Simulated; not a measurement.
# Al3Y, PBE: a self-consistent calculation at fixed positions

Program: an electronic-structure code (development build), plane waves with its own PAW datasets. The cell is a known structure type with other elements put in, at an estimated volume. It was generated, and needn't be a real material.

## Input

Lengths are in Å, energies in eV and positions fractional. Keys for the starting density, mixing and convergence are left out.

```yaml
crystal:
  lattice:
    - [4.031439, 0.0, 0.0]
    - [0.0, 4.031439, 0.0]
    - [0.0, 0.0, 4.031439]
  atoms:
    - { symbol: Al, position: [0.0, 0.5, 0.5] }
    - { symbol: Al, position: [0.5, 0.0, 0.5] }
    - { symbol: Al, position: [0.5, 0.5, 0.0] }
    - { symbol: "Y", position: [0.0, 0.0, 0.0] }
kpoints:
  mp_grid: { grid: [5, 5, 5], shift: [0.0, 0.0, 0.0] }
magnetization:
  spin_polarized: false
scf:
  occupations: { method: fermi_dirac }
  lower_state_search: "off"
hamiltonian:
  pseudopotentials: { kind: paw }
  xc: pbe
basis:
  ecutwfc: 420
```

## Result

- Free energy: -5462.3450 eV per cell, -1365.5862 eV per atom (its zero depends on the PAW datasets)
- Energy extrapolated to zero smearing: -5462.3279 eV per cell
- Valence electrons: 20
- k-points at the start of the run: 10
- Spin: not polarised

Electrons near each atom are the smooth valence density's integral over a sphere (radii in Å: Al 1.40, Y 1.40). The spheres may overlap, only waves up to 11 Å⁻¹ are summed, and the values aren't ionic charges.

| Atom | Electrons |
|---|---|
| Al 1 | 2.32 |
| Al 2 | 2.32 |
| Al 3 | 2.32 |
| Y 4 | 9.39 |

Long-wave Fourier components of the smooth valence density, as its integral over the cell times exp(-iG·r), in electrons:

| h k l | d, Å | Re | Im |
|---|---|---|---|
| 0 0 1 | 4.031 | 5.90 | 0.00 |
| 0 1 0 | 4.031 | 5.90 | 0.00 |
| 1 0 0 | 4.031 | 5.90 | 0.00 |
| 0 1 1 | 2.851 | 4.55 | 0.00 |
| 0 1 -1 | 2.851 | 4.55 | 0.00 |
| 1 0 1 | 2.851 | 4.55 | 0.00 |
| 1 0 -1 | 2.851 | 4.55 | 0.00 |
| 1 1 0 | 2.851 | 4.55 | 0.00 |
| 1 -1 0 | 2.851 | 4.55 | 0.00 |
| 1 1 1 | 2.328 | 3.74 | 0.00 |
| 1 1 -1 | 2.328 | 3.74 | 0.00 |
| 1 -1 1 | 2.328 | 3.74 | 0.00 |
| 1 -1 -1 | 2.328 | 3.74 | 0.00 |
| 0 0 2 | 2.016 | 2.43 | 0.00 |

This state isn't known to be the ground state.
